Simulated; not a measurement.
# F2, a composed functional: a self-consistent calculation at fixed positions

Program: an electronic-structure code (development build), plane waves with its own PAW datasets. The cell is a crystal's, with a point defect. It was generated, and needn't be a real material.

## Input

Lengths are in Å, energies in eV and positions fractional. Keys for the starting density, mixing and convergence are left out.

```yaml
crystal:
  lattice:
    - [-0.034911, 3.023839, 2.976477]
    - [2.973687, -0.068811, 3.010378]
    - [2.960989, 3.045041, -0.056113]
  atoms:
    - { symbol: F, position: [0.251166, 0.234121, 0.257157] }
    - { symbol: F, position: [0.73575, 0.749082, 0.753729] }
kpoints:
  mp_grid: { grid: [5, 5, 5], shift: [0.5, 0.0, 0.5] }
magnetization:
  spin_polarized: false
scf:
  occupations: { method: gaussian, width: 0.1927 }
  lower_state_search: "off"
hamiltonian:
  pseudopotentials: { kind: paw }
  xc: { exchange: r2scan, correlation: pbesol }
basis:
  ecutwfc: 500
```

## Result

- Free energy: -1612.7356 eV per cell, -806.3678 eV per atom (its zero depends on the PAW datasets)
- Energy extrapolated to zero smearing: -1612.6199 eV per cell
- Valence electrons: 14
- k-points at the start of the run: 63
- Spin: not polarised

Electrons near each atom are the smooth valence density's integral over a sphere (radii in Å: F 0.96). The spheres may overlap, only waves up to 11 Å⁻¹ are summed, and the values aren't ionic charges.

| Atom | Electrons |
|---|---|
| F 1 | 6.26 |
| F 2 | 6.26 |

Long-wave Fourier components of the smooth valence density, as its integral over the cell times exp(-iG·r), in electrons:

| h k l | d, Å | Re | Im |
|---|---|---|---|
| 0 1 0 | 3.535 | 0.53 | 0.03 |
| 0 0 1 | 3.516 | -0.12 | 0.00 |
| 1 0 0 | 3.485 | -0.55 | -0.02 |
| 1 1 1 | 3.431 | 0.14 | 0.01 |
| 1 0 1 | 3.067 | -10.6 | -0.07 |
| 1 1 0 | 3.020 | -10.5 | -0.99 |
| 0 1 1 | 2.985 | -10.5 | -0.20 |
| 0 1 -1 | 2.185 | 8.34 | 0.73 |
| 1 -1 0 | 2.156 | 8.25 | -0.10 |
| 1 0 -1 | 2.131 | 8.18 | 0.62 |
| 1 1 2 | 2.122 | 8.15 | 0.21 |
| 2 1 1 | 2.121 | 8.09 | 0.82 |
| 1 2 1 | 2.115 | 8.08 | 0.91 |
| 1 -1 1 | 1.865 | -0.75 | 0.03 |

This state isn't known to be the ground state.
